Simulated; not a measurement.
# O2, PBE: a self-consistent calculation at fixed positions

Program: an electronic-structure code (development build), plane waves with its own PAW datasets. The system is an isolated atom, molecule or cluster in a periodic box.

## Input

Lengths are in Å, energies in eV and positions fractional. Keys for the starting density, mixing and convergence are left out.

```yaml
crystal:
  lattice:
    - [11.933083, 0.0, 0.0]
    - [0.0, 13.114397, 0.0]
    - [0.0, 0.0, 11.81851]
  atoms:
    - { symbol: O, position: [0.401223, 0.946975, 0.30761] }
    - { symbol: O, position: [0.335153, 0.051188, 0.285513] }
kpoints:
  mp_grid: { grid: [1, 1, 1], shift: [0.0, 0.0, 0.0] }
magnetization:
  spin_polarized: false
scf:
  occupations: { method: fermi_dirac }
  lower_state_search: "off"
hamiltonian:
  pseudopotentials: { kind: paw }
  xc: pbe
basis:
  ecutwfc: 420
```

## Result

- Free energy: -1126.7454 eV per cell, -563.3727 eV per atom (its zero depends on the PAW datasets)
- Energy extrapolated to zero smearing: -1126.6068 eV per cell
- Valence electrons: 12
- k-points at the start of the run: 1
- Spin: not polarised

Electrons near each atom are the smooth valence density's integral over a sphere (radii in Å: O 0.95). The spheres may overlap, only waves up to 11 Å⁻¹ are summed, and the values aren't ionic charges.

| Atom | Electrons |
|---|---|
| O 1 | 5.17 |
| O 2 | 5.17 |

Long-wave Fourier components of the smooth valence density, as its integral over the cell times exp(-iG·r), in electrons:

| h k l | d, Å | Re | Im |
|---|---|---|---|
| 0 1 0 | 13.114 | 11.1 | 0.06 |
| 1 0 0 | 11.933 | -7.74 | -8.44 |
| 0 0 1 | 11.819 | -3.36 | -11.2 |
| 1 1 0 | 8.826 | -7.64 | -8.43 |
| 1 -1 0 | 8.826 | -6.73 | -7.25 |
| 0 1 1 | 8.780 | -3.14 | -10.6 |
| 0 1 -1 | 8.780 | -3.11 | 10.1 |
| 1 0 1 | 8.397 | -5.60 | 9.45 |
| 1 0 -1 | 8.397 | 10.2 | -4.92 |
| 1 1 1 | 7.072 | -5.75 | 9.56 |
| 1 1 -1 | 7.072 | 9.92 | -4.72 |
| 1 -1 1 | 7.072 | -4.66 | 7.97 |
| 1 -1 -1 | 7.072 | 8.99 | -4.40 |
| 0 2 0 | 6.557 | 8.80 | 0.10 |

This state isn't known to be the ground state.
